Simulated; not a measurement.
# BiLa, PBE: a self-consistent calculation at fixed positions

Program: an electronic-structure code (development build), plane waves with its own PAW datasets. The cell is a known structure type with other elements put in, then strained and with its atoms displaced. It was generated, and needn't be a real material.

## Input

Lengths are in Å, energies in eV and positions fractional. Keys for the starting density, mixing and convergence are left out.

```yaml
crystal:
  lattice:
    - [3.922882, 0.00844, 0.014292]
    - [0.00844, 3.989433, -0.011021]
    - [0.014292, -0.011021, 4.052079]
  atoms:
    - { symbol: Bi, position: [0.547312, 0.535715, 0.511022] }
    - { symbol: La, position: [0.005559, 0.010872, 0.021198] }
kpoints:
  mp_grid: { grid: [5, 5, 5], shift: [0.0, 0.0, 0.5] }
magnetization:
  spin_polarized: false
scf:
  occupations: { method: fermi_dirac }
  lower_state_search: "off"
hamiltonian:
  pseudopotentials: { kind: paw }
  xc: pbe
basis:
  ecutwfc: 420
```

## Result

- Free energy: -18648.2951 eV per cell, -9324.1475 eV per atom (its zero depends on the PAW datasets)
- Energy extrapolated to zero smearing: -18648.2666 eV per cell
- Valence electrons: 26
- k-points at the start of the run: 63
- Spin: not polarised

Electrons near each atom are the smooth valence density's integral over a sphere (radii in Å: Bi 1.40, La 1.40). The spheres may overlap, only waves up to 11 Å⁻¹ are summed, and the values aren't ionic charges.

| Atom | Electrons |
|---|---|
| Bi 1 | 13.00 |
| La 2 | 8.22 |

Long-wave Fourier components of the smooth valence density, as its integral over the cell times exp(-iG·r), in electrons:

| h k l | d, Å | Re | Im |
|---|---|---|---|
| 0 0 1 | 4.052 | -4.40 | -0.09 |
| 0 1 0 | 3.989 | -4.12 | 1.90 |
| 1 0 0 | 3.923 | -3.92 | 2.80 |
| 0 1 -1 | 2.851 | 11.0 | -0.91 |
| 0 1 1 | 2.835 | 10.6 | -2.86 |
| 1 0 1 | 2.829 | 10.4 | -3.25 |
| 1 0 -1 | 2.808 | 10.6 | -1.30 |
| 1 1 0 | 2.803 | 9.83 | -4.00 |
| 1 -1 0 | 2.791 | 10.7 | -0.41 |
| 1 -1 1 | 2.308 | -3.14 | 0.55 |
| 1 1 1 | 2.307 | -2.30 | 2.51 |
| 1 1 -1 | 2.304 | -2.60 | 2.45 |
| 1 -1 -1 | 2.289 | -3.17 | 0.39 |
| 0 0 2 | 2.026 | 5.74 | -0.99 |

This state isn't known to be the ground state.
